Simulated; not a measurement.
# As2EuMn2, PBE: a self-consistent calculation at fixed positions

Program: an electronic-structure code (development build), plane waves with its own PAW datasets. The cell is strained, with displaced atoms. It was generated, and needn't be a real material.

## Input

Lengths are in Å, energies in eV and positions fractional. Keys for the starting density, mixing and convergence are left out.

```yaml
crystal:
  lattice:
    - [2.124909, 3.692884, -0.001015]
    - [-2.106963, 3.682523, -0.006775]
    - [0.009707, -0.007579, 7.172275]
  atoms:
    - { symbol: As, position: [0.337393, 0.377324, 0.294136] }
    - { symbol: As, position: [0.6259, 0.701528, 0.735011] }
    - { symbol: Eu, position: [0.980125, 0.056121, 0.005665] }
    - { symbol: Mn, position: [0.342186, 0.371484, 0.604903] }
    - { symbol: Mn, position: [0.693391, 0.675156, 0.386852] }
kpoints:
  mp_grid: { grid: [5, 5, 3], shift: [0.0, 0.0, 0.5] }
magnetization:
  spin_polarized: false
scf:
  occupations: { method: fermi_dirac }
  lower_state_search: "off"
hamiltonian:
  pseudopotentials: { kind: paw }
  xc: pbe
basis:
  ecutwfc: 420
```

## Result

- Free energy: -26270.5011 eV per cell, -5254.1002 eV per atom (its zero depends on the PAW datasets)
- Energy extrapolated to zero smearing: -26269.9370 eV per cell
- Valence electrons: 77
- k-points at the start of the run: 38
- Spin: not polarised

Electrons near each atom are the smooth valence density's integral over a sphere (radii in Å: As 1.40, Eu 1.40, Mn 1.40). The spheres may overlap, only waves up to 11 Å⁻¹ are summed, and the values aren't ionic charges.

| Atom | Electrons |
|---|---|
| As 1 | 14.34 |
| As 2 | 14.15 |
| Eu 3 | 14.68 |
| Mn 4 | 14.47 |
| Mn 5 | 14.36 |

Long-wave Fourier components of the smooth valence density, as its integral over the cell times exp(-iG·r), in electrons:

| h k l | d, Å | Re | Im |
|---|---|---|---|
| 0 0 1 | 7.172 | -11.7 | -0.63 |
| 1 1 0 | 3.688 | -7.29 | 1.25 |
| 1 0 0 | 3.678 | -13.1 | 0.99 |
| 0 1 0 | 3.663 | -14.2 | 0.98 |
| 0 0 2 | 3.586 | -4.88 | 3.25 |
| 1 1 -1 | 3.282 | 11.2 | -6.94 |
| 1 1 1 | 3.277 | 26.2 | -6.36 |
| 1 0 1 | 3.275 | 16.2 | -1.09 |
| 1 0 -1 | 3.271 | 23.9 | 6.20 |
| 0 1 -1 | 3.267 | 27.9 | -6.03 |
| 0 1 1 | 3.257 | 15.6 | -1.17 |
| 1 1 -2 | 2.574 | 3.07 | 4.81 |
| 1 0 2 | 2.569 | 5.78 | 0.47 |
| 1 1 2 | 2.568 | 21.7 | -5.30 |

This state isn't known to be the ground state.
